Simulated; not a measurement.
# NiF3, PBEsol: a self-consistent calculation at fixed positions

Program: an electronic-structure code (development build), plane waves with its own PAW datasets. The cell is a known structure type with other elements put in, at an estimated volume. It was generated, and needn't be a real material.

## Input

Lengths are in Å, energies in eV and positions fractional. Keys for the starting density, mixing and convergence are left out.

```yaml
crystal:
  lattice:
    - [0.0, 2.54815902, 2.54815902]
    - [2.54815902, 0.0, 2.54815902]
    - [2.54815902, 2.54815902, 0.0]
  atoms:
    - { symbol: Ni, position: [0.0, 0.0, 0.0], spin: 2, spin_axis: [1.0, 0.0, 0.0] }
    - { symbol: F, position: [0.5, 0.5, 0.5] }
    - { symbol: F, position: [0.25, 0.25, 0.25] }
    - { symbol: F, position: [0.75, 0.75, 0.75] }
kpoints:
  mp_grid: { grid: [6, 6, 6], shift: [0.0, 0.0, 0.0] }
magnetization:
  noncollinear: true
  spin_orbit: false
  spin_spiral: { q: [0.0, 0.0, 0.0] }
scf:
  occupations: { method: fermi_dirac }
hamiltonian:
  pseudopotentials: { kind: paw }
  xc: pbesol
basis:
  ecutwfc: 420
```

## Result

- Free energy: -8200.4938 eV per cell, -2050.1234 eV per atom (its zero depends on the PAW datasets)
- Energy extrapolated to zero smearing: -8200.4392 eV per cell
- Valence electrons: 39
- k-points at the start of the run: 16
- Spin: spinor wavefunctions

Electrons near each atom are the smooth valence density's integral over a sphere (radii in Å: Ni 1.38, F 0.96). The spheres may overlap, only waves up to 11 Å⁻¹ are summed, and the values aren't ionic charges. The spin moments are the program's own, under a smooth weight round each atom that overlaps its neighbours', so an atom can show some of a neighbour's spin and they needn't add up to the total. Each is in the spiral's frame at its atom.

| Atom | Electrons | Spin moment (x, y, z), μB |
|---|---|---|
| Ni 1 | 16.92 | 1.84, 0.00, 0.00 |
| F 2 | 6.59 | 0.49, 0.00, 0.00 |
| F 3 | 6.63 | 0.43, 0.00, 0.00 |
| F 4 | 6.63 | 0.43, 0.00, 0.00 |

Long-wave Fourier components of the smooth valence density, as the integral over the cell of the density times exp(-iG·r), in electrons:

| h k l | d, Å | Re | Im |
|---|---|---|---|
| 0 0 1 | 2.942 | 7.84 | 0.00 |
| 0 1 0 | 2.942 | 7.84 | 0.00 |
| 1 0 0 | 2.942 | 7.84 | 0.00 |
| 1 1 1 | 2.942 | 7.84 | 0.00 |
| 0 1 1 | 2.548 | 7.41 | 0.00 |
| 1 0 1 | 2.548 | 7.41 | 0.00 |
| 1 1 0 | 2.548 | 7.41 | 0.00 |
| 0 1 -1 | 1.802 | 20.0 | 0.00 |
| 1 0 -1 | 1.802 | 20.0 | 0.00 |
| 1 1 2 | 1.802 | 20.0 | 0.00 |
| 1 2 1 | 1.802 | 20.0 | 0.00 |
| 1 -1 0 | 1.802 | 20.0 | 0.00 |
| 2 1 1 | 1.802 | 20.0 | 0.00 |
| 0 1 2 | 1.537 | 5.35 | 0.00 |

This state isn't known to be the ground state.
